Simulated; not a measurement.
# ZrSnPdNb2F6, r2SCAN: a self-consistent calculation at fixed positions

Program: an electronic-structure code (development build), plane waves with its own PAW datasets. The cell is a stack of two films. It was generated, and needn't be a real material.

## Input

Lengths are in Å, energies in eV and positions fractional. Keys for the starting density, mixing and convergence are left out.

```yaml
crystal:
  lattice:
    - [4.19333, 0.048889, -0.007594]
    - [-0.048889, -4.118419, 0.060557]
    - [-0.019976, -0.159296, 11.232371]
  atoms:
    - { symbol: Zr, position: [0.354024, 0.325821, 0.079317] }
    - { symbol: Sn, position: [0.856714, 0.321253, 0.245765] }
    - { symbol: Pd, position: [0.842503, 0.813763, 0.0788] }
    - { symbol: Nb, position: [0.538826, 0.630117, 0.575415] }
    - { symbol: Nb, position: [0.551012, 0.635507, 0.880229] }
    - { symbol: F, position: [0.042922, 0.630348, 0.57631] }
    - { symbol: F, position: [0.030584, 0.632697, 0.88031] }
    - { symbol: F, position: [0.547257, 0.643589, 0.424777] }
    - { symbol: F, position: [0.551908, 0.634494, 0.729439] }
    - { symbol: F, position: [0.534229, 0.132275, 0.57622] }
    - { symbol: F, position: [0.543472, 0.12576, 0.88544] }
kpoints:
  mp_grid: { grid: [4, 5, 2], shift: [0.5, 0.5, 0.0] }
magnetization:
  spin_polarized: false
scf:
  occupations: { method: gaussian, width: 0.0183 }
  lower_state_search: "off"
hamiltonian:
  pseudopotentials: { kind: paw }
  xc: r2scan
basis:
  ecutwfc: 500
```

## Result

- Free energy: -31204.1440 eV per cell, -2836.7404 eV per atom (its zero depends on the PAW datasets)
- Energy extrapolated to zero smearing: -31204.1432 eV per cell
- Valence electrons: 112
- k-points at the start of the run: 20
- Spin: not polarised

Electrons near each atom are the smooth valence density's integral over a sphere (radii in Å: Zr 1.40, Sn 1.40, Pd 1.40, Nb 1.40, F 0.96). The spheres may overlap, only waves up to 11 Å⁻¹ are summed, and the values aren't ionic charges.

| Atom | Electrons |
|---|---|
| Zr 1 | 10.11 |
| Sn 2 | 12.30 |
| Pd 3 | 17.43 |
| Nb 4 | 12.90 |
| Nb 5 | 12.49 |
| F 6 | 6.77 |
| F 7 | 6.80 |
| F 8 | 6.90 |
| F 9 | 7.18 |
| F 10 | 6.79 |
| F 11 | 6.81 |

Long-wave Fourier components of the smooth valence density, as its integral over the cell times exp(-iG·r), in electrons:

| h k l | d, Å | Re | Im |
|---|---|---|---|
| 0 0 1 | 11.229 | 14.6 | 6.03 |
| 0 0 2 | 5.614 | 15.3 | -14.0 |
| 1 0 0 | 4.192 | -19.4 | 22.5 |
| 0 1 0 | 4.116 | -22.1 | 19.4 |
| 1 0 -1 | 3.932 | 3.65 | 23.8 |
| 1 0 1 | 3.924 | 16.2 | -15.4 |
| 0 1 1 | 3.901 | -9.32 | -5.73 |
| 0 1 -1 | 3.829 | 22.1 | 4.93 |
| 0 0 3 | 3.743 | -12.8 | 13.5 |
| 0 1 2 | 3.366 | 3.50 | 9.20 |
| 1 0 -2 | 3.364 | -9.54 | 3.27 |
| 1 0 2 | 3.354 | -4.70 | -10.4 |
| 0 1 -2 | 3.275 | 2.89 | 16.7 |
| 1 -1 0 | 2.972 | 11.7 | -0.38 |

This state isn't known to be the ground state.
